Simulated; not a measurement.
# O, PBE: a self-consistent calculation at fixed positions

Program: an electronic-structure code (development build), plane waves with its own PAW datasets. The system is an isolated atom, molecule or cluster in a periodic box.

## Input

Lengths are in Å, energies in eV and positions fractional. Keys for the starting density, mixing and convergence are left out.

```yaml
crystal:
  lattice:
    - [8.290008, 0.0, 0.0]
    - [0.0, 7.781941, 0.0]
    - [0.0, 0.0, 8.366835]
  atoms:
    - { symbol: O, position: [0.617123, 0.576566, 0.602162] }
kpoints:
  mp_grid: { grid: [1, 1, 1], shift: [0.0, 0.0, 0.0] }
magnetization:
  spin_polarized: false
scf:
  occupations: { method: fermi_dirac }
  lower_state_search: "off"
hamiltonian:
  pseudopotentials: { kind: paw }
  xc: pbe
basis:
  ecutwfc: 420
```

## Result

- Free energy: -560.3387 eV per cell, -560.3387 eV per atom (its zero depends on the PAW datasets)
- Energy extrapolated to zero smearing: -560.1478 eV per cell
- Valence electrons: 6
- k-points at the start of the run: 1
- Spin: not polarised

Electrons near each atom are the smooth valence density's integral over a sphere (radii in Å: O 0.95). The spheres may overlap, only waves up to 11 Å⁻¹ are summed, and the values aren't ionic charges.

| Atom | Electrons |
|---|---|
| O 1 | 5.00 |

Long-wave Fourier components of the smooth valence density, as its integral over the cell times exp(-iG·r), in electrons:

| h k l | d, Å | Re | Im |
|---|---|---|---|
| 0 0 1 | 8.367 | -4.57 | 3.42 |
| 1 0 0 | 8.290 | -4.22 | 3.82 |
| 0 1 0 | 7.782 | -5.02 | 2.62 |
| 1 0 1 | 5.889 | 1.04 | -5.32 |
| 1 0 -1 | 5.889 | 5.40 | -0.51 |
| 0 1 1 | 5.698 | 2.33 | -4.86 |
| 0 1 -1 | 5.698 | 5.32 | 0.86 |
| 1 1 0 | 5.674 | 1.86 | -5.05 |
| 1 -1 0 | 5.674 | 5.21 | -1.36 |
| 1 1 1 | 4.696 | 1.46 | 4.92 |
| 1 1 -1 | 4.696 | -4.31 | 2.79 |
| 1 -1 1 | 4.696 | -3.20 | 4.01 |
| 1 -1 -1 | 4.696 | -4.75 | -1.94 |
| 0 0 2 | 4.183 | 1.40 | -4.73 |

This state isn't known to be the ground state.
